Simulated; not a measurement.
# SnSe4Cu2Ag, PBE: a self-consistent calculation at fixed positions

Program: an electronic-structure code (development build), plane waves with its own PAW datasets. The cell is a known structure type with other elements put in, at an estimated volume. It was generated, and needn't be a real material.

## Input

Lengths are in Å, energies in eV and positions fractional. Keys for the starting density, mixing and convergence are left out.

```yaml
crystal:
  lattice:
    - [0.0, 5.794287, 0.0]
    - [5.794287, 0.0, 0.0]
    - [2.897143, 2.897143, -5.675146]
  atoms:
    - { symbol: Sn, position: [0.5, 0.5, 0.0] }
    - { symbol: Se, position: [0.3973, 0.3973, 0.7236] }
    - { symbol: Se, position: [0.6027, 0.1209, 0.2764] }
    - { symbol: Se, position: [0.8791, 0.8791, 0.7236] }
    - { symbol: Se, position: [0.1209, 0.6027, 0.2764] }
    - { symbol: Cu, position: [0.75, 0.25, 0.5] }
    - { symbol: Cu, position: [0.25, 0.75, 0.5] }
    - { symbol: Ag, position: [0.0, 0.0, 0.0] }
kpoints:
  mp_grid: { grid: [4, 4, 3], shift: [0.5, 0.5, 0.0] }
magnetization:
  spin_polarized: false
scf:
  occupations: { method: fermi_dirac, width: 0.0494 }
  lower_state_search: "off"
hamiltonian:
  pseudopotentials: { kind: paw }
  xc: pbe
basis:
  ecutwfc: 420
```

## Result

- Free energy: -48743.2549 eV per cell, -6092.9069 eV per atom (its zero depends on the PAW datasets)
- Energy extrapolated to zero smearing: -48743.2316 eV per cell
- Valence electrons: 135
- k-points at the start of the run: 16
- Spin: not polarised

Electrons near each atom are the smooth valence density's integral over a sphere (radii in Å: Sn 1.40, Se 1.40, Cu 1.40, Ag 1.40). The spheres may overlap, only waves up to 11 Å⁻¹ are summed, and the values aren't ionic charges.

| Atom | Electrons |
|---|---|
| Sn 1 | 12.37 |
| Se 2 | 15.10 |
| Se 3 | 15.10 |
| Se 4 | 15.10 |
| Se 5 | 15.10 |
| Cu 6 | 18.58 |
| Cu 7 | 18.58 |
| Ag 8 | 18.04 |

Long-wave Fourier components of the smooth valence density, as its integral over the cell times exp(-iG·r), in electrons:

| h k l | d, Å | Re | Im |
|---|---|---|---|
| 0 0 1 | 5.675 | -15.9 | 0.00 |
| 0 1 0 | 5.161 | 3.13 | 0.00 |
| 0 1 1 | 5.161 | 3.12 | 0.00 |
| 1 0 0 | 5.161 | 3.13 | 0.00 |
| 1 0 1 | 5.161 | 3.12 | 0.00 |
| 1 -1 0 | 4.097 | -7.32 | 0.00 |
| 1 1 1 | 4.097 | -7.32 | 0.00 |
| 1 -1 1 | 3.322 | 52.6 | 45.5 |
| 1 -1 -1 | 3.322 | 52.6 | -45.5 |
| 1 1 0 | 3.322 | 52.6 | 45.5 |
| 1 1 2 | 3.322 | 52.6 | -45.5 |
| 0 1 2 | 3.168 | 6.95 | 0.00 |
| 1 0 2 | 3.168 | 6.95 | 0.00 |
| 0 1 -1 | 3.168 | 6.95 | 0.00 |

This state isn't known to be the ground state.
